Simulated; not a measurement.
# Cu4Sn8, PBEsol: a self-consistent calculation at fixed positions

Program: an electronic-structure code (development build), plane waves with its own PAW datasets. The cell is a known structure type with other elements put in, at an estimated volume. It was generated, and needn't be a real material.

## Input

Lengths are in Å, energies in eV and positions fractional. Keys for the starting density, mixing and convergence are left out.

```yaml
crystal:
  lattice:
    - [0.0, 5.45008003, 0.0]
    - [0.0, -2.72504001, 9.25416921]
    - [4.74882392, 2.72504001, 0.0]
  atoms:
    - { symbol: Cu, position: [0.87296, 0.74592, 0.0] }
    - { symbol: Cu, position: [0.12704, 0.25408, 0.0] }
    - { symbol: Cu, position: [0.37704, 0.75408, 0.5] }
    - { symbol: Cu, position: [0.12296, 0.24592, 0.5] }
    - { symbol: Sn, position: [0.58141, 0.16282, 0.0] }
    - { symbol: Sn, position: [0.41859, 0.83718, 0.0] }
    - { symbol: Sn, position: [0.66859, 0.33718, 0.5] }
    - { symbol: Sn, position: [0.83141, 0.66282, 0.5] }
    - { symbol: Sn, position: [0.83537, 0.0, 0.32926] }
    - { symbol: Sn, position: [0.16463, 0.0, 0.67074] }
    - { symbol: Sn, position: [0.41463, 0.5, 0.17074] }
    - { symbol: Sn, position: [0.08537, 0.5, 0.82926] }
kpoints:
  mp_grid: { grid: [4, 2, 4], shift: [0.0, 0.0, 0.5] }
magnetization:
  spin_polarized: false
scf:
  occupations: { method: fermi_dirac }
  lower_state_search: "off"
hamiltonian:
  pseudopotentials: { kind: paw }
  xc: pbesol
basis:
  ecutwfc: 420
```

## Result

- Free energy: -73952.9370 eV per cell, -6162.7447 eV per atom (its zero depends on the PAW datasets)
- Energy extrapolated to zero smearing: -73952.8567 eV per cell
- Valence electrons: 188
- k-points at the start of the run: 12
- Spin: not polarised

Electrons near each atom are the smooth valence density's integral over a sphere (radii in Å: Cu 1.40, Sn 1.40). The spheres may overlap, only waves up to 11 Å⁻¹ are summed, and the values aren't ionic charges.

| Atom | Electrons |
|---|---|
| Cu 1 | 18.59 |
| Cu 2 | 18.59 |
| Cu 3 | 18.59 |
| Cu 4 | 18.59 |
| Sn 5 | 12.22 |
| Sn 6 | 12.22 |
| Sn 7 | 12.22 |
| Sn 8 | 12.22 |
| Sn 9 | 12.25 |
| Sn 10 | 12.25 |
| Sn 11 | 12.25 |
| Sn 12 | 12.25 |

Long-wave Fourier components of the smooth valence density, as its integral over the cell times exp(-iG·r), in electrons:

| h k l | d, Å | Re | Im |
|---|---|---|---|
| 0 2 0 | 4.627 | -43.7 | 0.00 |
| 1 0 0 | 4.580 | 15.7 | -15.7 |
| 1 0 1 | 4.580 | 15.7 | 15.7 |
| 1 -1 0 | 4.580 | 15.7 | 15.7 |
| 1 -1 1 | 4.580 | 15.7 | -15.7 |
| 0 1 1 | 4.225 | 0.09 | 0.00 |
| 0 1 -1 | 4.225 | 0.09 | 0.00 |
| 1 1 0 | 3.752 | -14.2 | -14.2 |
| 1 1 1 | 3.752 | -14.2 | 14.2 |
| 1 -2 0 | 3.752 | -14.2 | 14.2 |
| 1 -2 1 | 3.752 | -14.2 | -14.2 |
| 1 2 0 | 2.914 | 2.37 | -2.37 |
| 1 2 1 | 2.914 | 2.37 | 2.37 |
| 1 -3 0 | 2.914 | 2.36 | 2.36 |

This state isn't known to be the ground state.
